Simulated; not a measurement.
# Cu2Sc2O4, r2SCAN: a self-consistent calculation at fixed positions

Program: an electronic-structure code (development build), plane waves with its own PAW datasets. The cell matches entry 4000162 of the Crystallography Open Database, at 1.038 times its volume per atom.

## Input

Lengths are in Å, energies in eV and positions fractional. Keys for the starting density, mixing and convergence are left out.

```yaml
crystal:
  lattice:
    - [3.25899188, 0.0, 0.0]
    - [-1.62949594, 2.82236677, 0.0]
    - [0.0, 0.0, 11.54956262]
  atoms:
    - { symbol: Cu, position: [0.3333, 0.6667, 0.25] }
    - { symbol: Cu, position: [0.6666, 0.3333, 0.75] }
    - { symbol: Sc, position: [0.0, 0.0, 0.0] }
    - { symbol: Sc, position: [0.0, 0.0, 0.5] }
    - { symbol: O, position: [0.3333, 0.6667, 0.08953] }
    - { symbol: O, position: [0.6666, 0.3333, 0.58953] }
    - { symbol: O, position: [0.3333, 0.6667, 0.41047] }
    - { symbol: O, position: [0.6667, 0.3334, 0.91047] }
kpoints:
  mp_grid: { grid: [6, 6, 2], shift: [0.0, 0.0, 0.5] }
magnetization:
  spin_polarized: true
scf:
  occupations: { method: cold, width: 0.2269 }
hamiltonian:
  pseudopotentials: { kind: paw }
  xc: r2scan
basis:
  ecutwfc: 500
```

## Result

- Free energy: -19828.2658 eV per cell, -2478.5332 eV per atom (its zero depends on the PAW datasets)
- Energy extrapolated to zero smearing: -19828.2658 eV per cell
- Valence electrons: 84
- k-points at the start of the run: 36
- Spin: collinear, with every site's spin moment under 0.01 μB

Electrons near each atom are the smooth valence density's integral over a sphere (radii in Å: Cu 1.40, Sc 1.40, O 0.95). The spheres may overlap, only waves up to 11 Å⁻¹ are summed, and the values aren't ionic charges.

| Atom | Electrons |
|---|---|
| Cu 1 | 18.90 |
| Cu 2 | 18.90 |
| Sc 3 | 9.81 |
| Sc 4 | 9.81 |
| O 5 | 5.78 |
| O 6 | 5.78 |
| O 7 | 5.78 |
| O 8 | 5.78 |

Long-wave Fourier components of the smooth valence density, as its integral over the cell times exp(-iG·r), in electrons:

| h k l | d, Å | Re | Im |
|---|---|---|---|
| 0 0 2 | 5.775 | -7.14 | 0.00 |
| 0 0 4 | 2.887 | 29.8 | 0.00 |
| 1 0 0 | 2.822 | -11.0 | -0.01 |
| 1 -1 0 | 2.822 | -11.0 | -0.01 |
| 0 1 0 | 2.822 | -11.0 | 0.00 |
| 1 0 1 | 2.742 | -32.0 | -0.01 |
| 1 0 -1 | 2.742 | 32.0 | 0.01 |
| 1 -1 1 | 2.742 | 32.0 | 0.01 |
| 1 -1 -1 | 2.742 | -32.0 | -0.01 |
| 0 1 1 | 2.742 | 32.0 | 0.00 |
| 0 1 -1 | 2.742 | -32.0 | 0.00 |
| 1 0 2 | 2.536 | 20.7 | 0.01 |
| 1 0 -2 | 2.536 | 20.7 | 0.00 |
| 1 -1 2 | 2.536 | 20.7 | 0.00 |

This state isn't known to be the ground state.
